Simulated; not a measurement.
# Ti2As2Te2, PBE: a self-consistent calculation at fixed positions

Program: an electronic-structure code (development build), plane waves with its own PAW datasets. The cell is strained, with displaced atoms. It was generated, and needn't be a real material.

## Input

Lengths are in Å, energies in eV and positions fractional. Keys for the starting density, mixing and convergence are left out.

```yaml
crystal:
  lattice:
    - [-0.170431, 5.121354, 0.002361]
    - [3.488772, -0.11601, 0.035833]
    - [1.595016, 2.499795, -6.301599]
  atoms:
    - { symbol: Ti, position: [0.073717, 0.535396, 0.762329] }
    - { symbol: Ti, position: [0.851501, 0.375593, 0.248532] }
    - { symbol: As, position: [0.23826, 0.927537, 0.015541] }
    - { symbol: As, position: [0.761175, 0.075823, 0.001832] }
    - { symbol: Te, position: [0.268801, 0.366851, 0.41015] }
    - { symbol: Te, position: [0.726303, 0.73826, 0.587043] }
kpoints:
  mp_grid: { grid: [4, 5, 3], shift: [0.5, 0.5, 0.0] }
magnetization:
  spin_polarized: false
scf:
  occupations: { method: fermi_dirac }
  lower_state_search: "off"
hamiltonian:
  pseudopotentials: { kind: paw }
  xc: pbe
basis:
  ecutwfc: 420
```

## Result

- Free energy: -28672.7924 eV per cell, -4778.7987 eV per atom (its zero depends on the PAW datasets)
- Energy extrapolated to zero smearing: -28672.7699 eV per cell
- Valence electrons: 86
- k-points at the start of the run: 30
- Spin: not polarised

Electrons near each atom are the smooth valence density's integral over a sphere (radii in Å: Ti 1.40, As 1.40, Te 1.40). The spheres may overlap, only waves up to 11 Å⁻¹ are summed, and the values aren't ionic charges.

| Atom | Electrons |
|---|---|
| Ti 1 | 11.43 |
| Ti 2 | 11.24 |
| As 3 | 14.18 |
| As 4 | 14.58 |
| Te 5 | 14.30 |
| Te 6 | 14.31 |

Long-wave Fourier components of the smooth valence density, as its integral over the cell times exp(-iG·r), in electrons:

| h k l | d, Å | Re | Im |
|---|---|---|---|
| 0 0 1 | 6.320 | 4.24 | -1.70 |
| 1 0 0 | 4.743 | 12.8 | 3.40 |
| 1 0 1 | 4.737 | 3.15 | 2.29 |
| 0 1 0 | 3.375 | -1.90 | -1.53 |
| 0 1 1 | 3.340 | 8.63 | -2.37 |
| 1 0 -1 | 3.255 | 6.12 | -2.27 |
| 1 0 2 | 3.248 | 5.49 | -1.24 |
| 0 0 2 | 3.160 | 14.1 | -1.08 |
| 1 -1 0 | 2.972 | -5.10 | 6.65 |
| 1 1 1 | 2.793 | 14.4 | -12.0 |
| 0 1 -1 | 2.712 | 35.1 | -2.14 |
| 1 -1 1 | 2.706 | -22.0 | -3.43 |
| 1 -1 -1 | 2.672 | -19.6 | -5.75 |
| 0 1 2 | 2.658 | 38.1 | -3.08 |

This state isn't known to be the ground state.
